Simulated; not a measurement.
# Ca4TeSb2, a composed functional: a self-consistent calculation at fixed positions

Program: an electronic-structure code (development build), plane waves with its own PAW datasets. The cell is disordered. It was generated, and needn't be a real material.

## Input

Lengths are in Å, energies in eV and positions fractional. Keys for the starting density, mixing and convergence are left out.

```yaml
crystal:
  lattice:
    - [6.076231, 0.463315, 0.299723]
    - [-0.473499, 5.443124, 0.073049]
    - [0.081843, -1.276041, 6.783988]
  atoms:
    - { symbol: Ca, position: [0.029471, 0.593731, 0.092451] }
    - { symbol: Ca, position: [0.32431, 0.731497, 0.704745] }
    - { symbol: Ca, position: [0.523652, 0.75582, 0.173651] }
    - { symbol: Ca, position: [0.733184, 0.23482, 0.755054] }
    - { symbol: Te, position: [0.820972, 0.689368, 0.52885] }
    - { symbol: Sb, position: [0.890644, 0.144868, 0.288128] }
    - { symbol: Sb, position: [0.320392, 0.184559, 0.485225] }
kpoints:
  mp_grid: { grid: [3, 4, 3], shift: [0.0, 0.0, 0.0] }
magnetization:
  spin_polarized: false
scf:
  occupations: { method: fermi_dirac }
  lower_state_search: "off"
hamiltonian:
  pseudopotentials: { kind: paw }
  xc: { exchange: { rpw86: 0.49, b88: 0.51 }, correlation: pbe }
basis:
  ecutwfc: 420
```

## Result

- Free energy: -27371.9354 eV per cell, -3910.2765 eV per atom (its zero depends on the PAW datasets)
- Energy extrapolated to zero smearing: -27371.8651 eV per cell
- Valence electrons: 86
- k-points at the start of the run: 19
- Spin: not polarised

Electrons near each atom are the smooth valence density's integral over a sphere (radii in Å: Ca 1.40, Te 1.40, Sb 1.40). The spheres may overlap, only waves up to 11 Å⁻¹ are summed, and the values aren't ionic charges.

| Atom | Electrons |
|---|---|
| Ca 1 | 8.51 |
| Ca 2 | 8.47 |
| Ca 3 | 8.48 |
| Ca 4 | 8.43 |
| Te 5 | 14.21 |
| Sb 6 | 13.13 |
| Sb 7 | 13.15 |

Long-wave Fourier components of the smooth valence density, as its integral over the cell times exp(-iG·r), in electrons:

| h k l | d, Å | Re | Im |
|---|---|---|---|
| 0 0 1 | 6.794 | -21.5 | -7.15 |
| 1 0 0 | 6.095 | 5.72 | 9.53 |
| 0 1 0 | 5.383 | 1.22 | 3.39 |
| 1 0 1 | 4.642 | 4.68 | -9.79 |
| 0 1 -1 | 4.623 | -3.57 | 11.4 |
| 1 0 -1 | 4.439 | -2.25 | 7.89 |
| 1 -1 0 | 4.039 | -3.18 | 1.92 |
| 1 1 0 | 4.030 | -4.92 | -4.26 |
| 0 1 1 | 3.905 | -8.82 | 0.57 |
| 1 -1 1 | 3.742 | -5.67 | 5.26 |
| 1 1 -1 | 3.627 | 17.4 | -4.01 |
| 0 0 2 | 3.397 | -1.59 | -11.2 |
| 1 1 1 | 3.325 | 7.71 | 5.64 |
| 1 -1 -1 | 3.252 | -26.5 | 19.3 |

This state isn't known to be the ground state.
